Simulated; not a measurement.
# Ru3S2, a composed functional: a self-consistent calculation at fixed positions

Program: an electronic-structure code (development build), plane waves with its own PAW datasets. The cell is a known structure type with other elements put in, at an estimated volume. It was generated, and needn't be a real material.

## Input

Lengths are in Å, energies in eV and positions fractional. Keys for the starting density, mixing and convergence are left out.

```yaml
crystal:
  lattice:
    - [4.25430177, 0.0, 0.0]
    - [0.03897741, 4.25412392, 0.0]
    - [0.03897741, 0.03862372, 4.25394708]
  atoms:
    - { symbol: Ru, position: [0.5, 0.247, 0.753] }
    - { symbol: Ru, position: [0.753, 0.5, 0.247] }
    - { symbol: Ru, position: [0.247, 0.753, 0.5] }
    - { symbol: S, position: [0.255, 0.255, 0.255] }
    - { symbol: S, position: [0.745, 0.745, 0.745] }
kpoints:
  mp_grid: { grid: [4, 4, 4], shift: [0.5, 0.5, 0.5] }
magnetization:
  spin_polarized: false
scf:
  occupations: { method: fermi_dirac, width: 0.0936 }
  lower_state_search: "off"
hamiltonian:
  pseudopotentials: { kind: paw }
  xc: { exchange: { rpbe: 0.68, b88: 0.32 }, correlation: pbesol }
basis:
  ecutwfc: 420
```

## Result

- Free energy: -19506.6086 eV per cell, -3901.3217 eV per atom (its zero depends on the PAW datasets)
- Energy extrapolated to zero smearing: -19506.5211 eV per cell
- Valence electrons: 60
- k-points at the start of the run: 10
- Spin: not polarised

Electrons near each atom are the smooth valence density's integral over a sphere (radii in Å: Ru 1.40, S 1.32). The spheres may overlap, only waves up to 11 Å⁻¹ are summed, and the values aren't ionic charges.

| Atom | Electrons |
|---|---|
| Ru 1 | 15.53 |
| Ru 2 | 15.53 |
| Ru 3 | 15.53 |
| S 4 | 5.86 |
| S 5 | 5.86 |

Long-wave Fourier components of the smooth valence density, as its integral over the cell times exp(-iG·r), in electrons:

| h k l | d, Å | Re | Im |
|---|---|---|---|
| 0 0 1 | 4.254 | -12.0 | 0.00 |
| 0 1 0 | 4.254 | -12.0 | 0.00 |
| 1 0 0 | 4.254 | -12.0 | 0.00 |
| 1 1 0 | 3.022 | 4.24 | 0.00 |
| 0 1 1 | 3.022 | 4.24 | 0.00 |
| 1 0 1 | 3.022 | 4.24 | 0.00 |
| 0 1 -1 | 2.994 | -4.92 | -19.6 |
| 1 0 -1 | 2.994 | -4.92 | 19.6 |
| 1 -1 0 | 2.994 | -4.92 | -19.6 |
| 1 1 1 | 2.479 | -23.4 | 0.00 |
| 1 1 -1 | 2.449 | 7.63 | 0.00 |
| 1 -1 1 | 2.449 | 7.63 | 0.00 |
| 1 -1 -1 | 2.449 | 7.63 | 0.00 |
| 0 0 2 | 2.127 | -8.58 | 0.00 |

This state isn't known to be the ground state.
